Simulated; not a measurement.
# SC3H5, a composed functional: a self-consistent calculation at fixed positions

Program: an electronic-structure code (development build), plane waves with its own PAW datasets. The system is an isolated atom, molecule or cluster in a periodic box.

## Input

Lengths are in Å, energies in eV and positions fractional. Keys for the starting density, mixing and convergence are left out.

```yaml
crystal:
  lattice:
    - [10.924893, 0.0, 0.0]
    - [0.0, 11.299037, 0.0]
    - [0.0, 0.0, 10.843694]
  atoms:
    - { symbol: S, position: [0.652793436, 0.584044353, 0.422235242] }
    - { symbol: C, position: [0.554756412, 0.488320908, 0.437907141] }
    - { symbol: C, position: [0.514471385, 0.445801396, 0.572488486] }
    - { symbol: C, position: [0.438957391, 0.541409629, 0.633857924], spin: 1.0 }
    - { symbol: H, position: [0.502670953, 0.451539391, 0.366142076] }
    - { symbol: H, position: [0.459807847, 0.366184185, 0.572481342] }
    - { symbol: H, position: [0.606832623, 0.432781429, 0.62450982] }
    - { symbol: H, position: [0.471189986, 0.633815815, 0.608994773] }
    - { symbol: H, position: [0.347206564, 0.54384708, 0.596199271] }
kpoints:
  mp_grid: { grid: [1, 1, 1], shift: [0.0, 0.0, 0.0] }
magnetization:
  spin_polarized: true
scf:
  occupations: { method: gaussian, width: 0.0828 }
hamiltonian:
  pseudopotentials: { kind: paw }
  xc: { exchange: pbe, correlation: lda }
basis:
  ecutwfc: 420
```

## Result

- Free energy: -1767.4769 eV per cell, -196.3863 eV per atom (its zero depends on the PAW datasets)
- Energy extrapolated to zero smearing: -1767.4769 eV per cell
- Valence electrons: 23
- k-points at the start of the run: 1
- Spin: collinear
- Total spin moment of the cell: about 1.0 μB

Electrons near each atom are the smooth valence density's integral over a sphere (radii in Å: S 1.32, C 1.06, H 0.66). The spheres may overlap, only waves up to 11 Å⁻¹ are summed, and the values aren't ionic charges. The spin moments are the program's own, from other spheres that don't overlap.

| Atom | Electrons | Spin moment, μB |
|---|---|---|
| S 1 | 5.80 | 0.01 |
| C 2 | 4.47 | 0.01 |
| C 3 | 4.51 | 0.00 |
| C 4 | 4.20 | 0.16 |
| H 5 | 0.93 | 0.00 |
| H 6 | 0.90 | 0.00 |
| H 7 | 0.80 | 0.01 |
| H 8 | 0.83 | 0.00 |
| H 9 | 0.90 | 0.00 |

Long-wave Fourier components of the smooth valence density, as its integral over the cell times exp(-iG·r), in electrons:

| h k l | d, Å | Re | Im |
|---|---|---|---|
| 0 1 0 | 11.299 | -20.1 | 1.96 |
| 1 0 0 | 10.925 | -18.3 | 4.32 |
| 0 0 1 | 10.844 | -18.1 | 2.02 |
| 1 1 0 | 7.854 | 14.8 | -4.15 |
| 1 -1 0 | 7.854 | 17.4 | -2.99 |
| 0 1 1 | 7.824 | 16.6 | -3.13 |
| 0 1 -1 | 7.824 | 15.1 | 0.46 |
| 1 0 1 | 7.696 | 18.1 | -6.41 |
| 1 0 -1 | 7.696 | 10.7 | -1.29 |
| 1 1 1 | 6.361 | -15.0 | 7.15 |
| 1 1 -1 | 6.361 | -8.08 | -0.23 |
| 1 -1 1 | 6.361 | -16.7 | 3.67 |
| 1 -1 -1 | 6.361 | -11.0 | 2.34 |
| 0 2 0 | 5.649 | 13.2 | -2.63 |

This state isn't known to be the ground state.
